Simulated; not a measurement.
# Br6C2H2, PBEsol: a self-consistent calculation at fixed positions

Program: an electronic-structure code (development build), plane waves with its own PAW datasets. The cell is strained, with displaced atoms. It was generated, and needn't be a real material.

## Input

Lengths are in Å, energies in eV and positions fractional. Keys for the starting density, mixing and convergence are left out.

```yaml
crystal:
  lattice:
    - [6.449413, -0.099552, -0.058726]
    - [-3.310921, 5.492812, 0.248518]
    - [-0.066533, 0.286699, 7.354325]
  atoms:
    - { symbol: Br, position: [0.685155, 0.65328, 0.00558] }
    - { symbol: Br, position: [0.049915, 0.693135, 0.495233] }
    - { symbol: Br, position: [0.343753, 0.031389, 0.009598] }
    - { symbol: Br, position: [0.323464, 0.362114, 0.504684] }
    - { symbol: Br, position: [0.936751, 0.304363, 0.005338] }
    - { symbol: Br, position: [0.629626, 0.946699, 0.503715] }
    - { symbol: C, position: [0.660865, 0.335343, 0.072593] }
    - { symbol: C, position: [0.330045, 0.654401, 0.569012] }
    - { symbol: H, position: [0.672134, 0.349998, 0.2353] }
    - { symbol: H, position: [0.329748, 0.671854, 0.736714] }
kpoints:
  mp_grid: { grid: [4, 4, 3], shift: [0.0, 0.5, 0.0] }
magnetization:
  spin_polarized: false
scf:
  occupations: { method: gaussian, width: 0.0315 }
  lower_state_search: "off"
hamiltonian:
  pseudopotentials: { kind: paw }
  xc: pbesol
basis:
  ecutwfc: 420
```

## Result

- Free energy: -16941.9623 eV per cell, -1694.1962 eV per atom (its zero depends on the PAW datasets)
- Energy extrapolated to zero smearing: -16941.9623 eV per cell
- Valence electrons: 52
- k-points at the start of the run: 24
- Spin: not polarised

Electrons near each atom are the smooth valence density's integral over a sphere (radii in Å: Br 1.40, C 1.06, H 0.66). The spheres may overlap, only waves up to 11 Å⁻¹ are summed, and the values aren't ionic charges.

| Atom | Electrons |
|---|---|
| Br 1 | 6.09 |
| Br 2 | 6.08 |
| Br 3 | 6.06 |
| Br 4 | 6.12 |
| Br 5 | 6.11 |
| Br 6 | 6.22 |
| C 7 | 3.79 |
| C 8 | 3.88 |
| H 9 | 0.73 |
| H 10 | 0.69 |

Long-wave Fourier components of the smooth valence density, as its integral over the cell times exp(-iG·r), in electrons:

| h k l | d, Å | Re | Im |
|---|---|---|---|
| 0 0 1 | 7.336 | -0.04 | -0.70 |
| 1 -1 0 | 5.618 | -4.54 | -0.13 |
| 1 0 0 | 5.471 | -5.20 | -0.10 |
| 0 1 0 | 5.428 | -4.24 | 0.96 |
| 1 -1 -1 | 4.583 | 3.95 | -8.71 |
| 0 1 1 | 4.538 | -2.53 | -8.57 |
| 1 0 1 | 4.441 | 3.99 | 8.98 |
| 1 -1 1 | 4.347 | -3.93 | -8.03 |
| 1 0 -1 | 4.332 | -2.86 | 9.02 |
| 0 1 -1 | 4.208 | 3.84 | -8.07 |
| 0 0 2 | 3.668 | 24.2 | -5.70 |
| 2 -1 0 | 3.223 | -3.98 | -0.56 |
| 1 -2 0 | 3.197 | -2.97 | -0.42 |
| 0 1 2 | 3.157 | -1.32 | 2.35 |

This state isn't known to be the ground state.
